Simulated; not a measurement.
# Nb2S2, a composed functional: a self-consistent calculation at fixed positions

Program: an electronic-structure code (development build), plane waves with its own PAW datasets. The cell is a known structure type with other elements put in, then strained and with its atoms displaced. It was generated, and needn't be a real material.

## Input

Lengths are in Å, energies in eV and positions fractional. Keys for the starting density, mixing and convergence are left out.

```yaml
crystal:
  lattice:
    - [3.417931, -0.06407, -0.068177]
    - [-1.764452, 2.965542, 0.008467]
    - [-0.131849, -0.057216, 6.361608]
  atoms:
    - { symbol: Nb, position: [0.358245, 0.553174, 0.260578], spin: 1.0 }
    - { symbol: Nb, position: [0.632038, 0.341298, 0.742742], spin: 1.0 }
    - { symbol: S, position: [0.029608, 0.040358, 0.018297] }
    - { symbol: S, position: [0.984137, 0.009309, 0.470134] }
kpoints:
  mp_grid: { grid: [4, 4, 2], shift: [0, 0, 0] }
magnetization:
  spin_polarized: true
scf:
  occupations: { method: fermi_dirac }
hamiltonian:
  pseudopotentials: { kind: paw }
  xc: { exchange: pbe, correlation: pbe, exx: { coeff: 0.128 } }
basis:
  ecutwfc: 420
```

## Result

The hybrid ran on the mesh above. Its free energy and density were then corrected to a 6×6×3 mesh, by adding the change that a PBE run showed between the two meshes.

- Free energy: -10911.1941 eV per cell, -2727.7985 eV per atom (its zero depends on the PAW datasets)
- Valence electrons: 38
- k-points at the start of the run: 20
- Spin: collinear, with every site's spin moment under 0.01 μB

Electrons near each atom are the smooth valence density's integral over a sphere (radii in Å: Nb 1.40, S 1.32). The spheres may overlap, only waves up to 11 Å⁻¹ are summed, and the values aren't ionic charges.

| Atom | Electrons |
|---|---|
| Nb 1 | 12.10 |
| Nb 2 | 11.27 |
| S 3 | 5.86 |
| S 4 | 6.07 |

Long-wave Fourier components of the smooth valence density, as the integral over the cell of the density times exp(-iG·r), in electrons:

| h k l | d, Å | Re | Im |
|---|---|---|---|
| 0 0 1 | 6.357 | -1.19 | -1.52 |
| 0 0 2 | 3.178 | -8.97 | 0.74 |
| 1 -1 0 | 3.001 | 5.85 | 0.55 |
| 0 1 0 | 2.932 | -4.92 | -4.22 |
| 1 0 0 | 2.902 | -3.63 | -0.61 |
| 1 -1 -1 | 2.742 | -11.7 | 4.02 |
| 1 -1 1 | 2.686 | 11.3 | -4.53 |
| 1 0 -1 | 2.686 | 9.35 | 0.41 |
| 0 1 -1 | 2.681 | -6.18 | -2.13 |
| 0 1 1 | 2.643 | 7.02 | 1.45 |
| 1 0 1 | 2.597 | -8.09 | -1.31 |
| 1 -1 -2 | 2.211 | 3.00 | -0.14 |
| 1 0 -2 | 2.192 | 7.31 | 0.02 |
| 0 1 -2 | 2.175 | 9.15 | 1.98 |

This state isn't known to be the ground state.
